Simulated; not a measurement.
# Cr2F6, PBE +U with spin-orbit coupling: a self-consistent calculation at fixed positions

Program: an electronic-structure code (development build), plane waves with its own PAW datasets. The cell matches entry 2102654 of the Crystallography Open Database, at 1.042 times its volume per atom.

## Input

Lengths are in Å, energies in eV and positions fractional. Keys for the starting density, mixing and convergence are left out.

```yaml
crystal:
  lattice:
    - [2.46328953, 1.4221818, 4.47204174]
    - [-2.46328953, 1.4221818, 4.47204174]
    - [0.0, -2.84436361, 4.47204174]
  atoms:
    - { symbol: Cr, position: [0.0, 0.0, 0.0], spin: 3, spin_axis: [0.46478, 0.26834, 0.84379] }
    - { symbol: Cr, position: [0.5, 0.5, 0.5], spin: 3, spin_axis: [0.46478, 0.26834, 0.84379] }
    - { symbol: F, position: [0.8838, 0.6162, 0.25] }
    - { symbol: F, position: [0.25, 0.8838, 0.6162] }
    - { symbol: F, position: [0.6162, 0.25, 0.8838] }
    - { symbol: F, position: [0.1162, 0.3838, 0.75] }
    - { symbol: F, position: [0.75, 0.1162, 0.3838] }
    - { symbol: F, position: [0.3838, 0.75, 0.1162] }
kpoints:
  mp_grid: { grid: [5, 5, 5], shift: [0.0, 0.0, 0.0] }
magnetization:
  noncollinear: true
  spin_orbit: true
scf:
  occupations: { method: fermi_dirac, width: 0.0326 }
hamiltonian:
  pseudopotentials: { kind: paw_fr }
  xc: pbe
  hubbard:
    projectors: all-electron-ortho-atomic
    sites: [{ species: Cr, l: d, u_eff: 2.45 }]
basis:
  ecutwfc: 420
```

## Result

- Free energy: -11607.9098 eV per cell, -1450.9887 eV per atom (its zero depends on the PAW datasets)
- Energy extrapolated to zero smearing: -11607.9098 eV per cell
- Valence electrons: 70
- k-points at the start of the run: 63
- Spin: spinor wavefunctions
- Total spin moment of the cell: about (4.5, 2.6, 0.3) μB

Electrons near each atom are the smooth valence density's integral over a sphere (radii in Å: Cr 1.40, F 0.96). The spheres may overlap, only waves up to 11 Å⁻¹ are summed, and the values aren't ionic charges. The spin moments are the program's own, under a smooth weight round each atom that overlaps its neighbours', so an atom can show some of a neighbour's spin and they needn't add up to the total.

| Atom | Electrons | Spin moment (x, y, z), μB |
|---|---|---|
| Cr 1 | 14.05 | 1.30, 2.27, 0.12 |
| Cr 2 | 14.05 | 2.62, 0.02, 0.12 |
| F 3 | 6.75 | 0.24, 0.14, 0.01 |
| F 4 | 6.75 | 0.24, 0.14, 0.01 |
| F 5 | 6.75 | 0.24, 0.14, 0.01 |
| F 6 | 6.75 | 0.24, 0.14, 0.01 |
| F 7 | 6.75 | 0.24, 0.14, 0.01 |
| F 8 | 6.75 | 0.24, 0.14, 0.01 |

Eigenvalues of the Hubbard occupation matrices (spin and orbital together):

- Cr 1 3d: 0.08 0.08 0.09 0.19 0.19 0.26 0.26 0.97 0.97 0.98
- Cr 2 3d: 0.08 0.08 0.09 0.19 0.19 0.26 0.26 0.97 0.97 0.98

Long-wave Fourier components of the smooth valence density, as its integral over the cell times exp(-iG·r), in electrons:

| h k l | d, Å | Re | Im |
|---|---|---|---|
| 1 1 0 | 3.600 | 24.1 | 0.00 |
| 0 1 1 | 3.600 | 24.1 | 0.00 |
| 1 0 1 | 3.600 | 24.1 | 0.00 |
| 1 1 2 | 2.637 | 13.4 | 0.00 |
| 1 2 1 | 2.637 | 13.4 | 0.00 |
| 2 1 1 | 2.637 | 13.4 | 0.00 |
| 0 1 -1 | 2.463 | 2.12 | 0.00 |
| 1 0 -1 | 2.463 | 2.12 | 0.00 |
| 1 -1 0 | 2.463 | 2.12 | 0.00 |
| 2 2 2 | 2.236 | -11.9 | 0.00 |
| 0 1 2 | 2.158 | 21.4 | 0.00 |
| 1 0 2 | 2.158 | -21.4 | 0.00 |
| 1 2 0 | 2.158 | 21.4 | 0.00 |
| 2 1 0 | 2.158 | -21.4 | 0.00 |

This state isn't known to be the ground state.
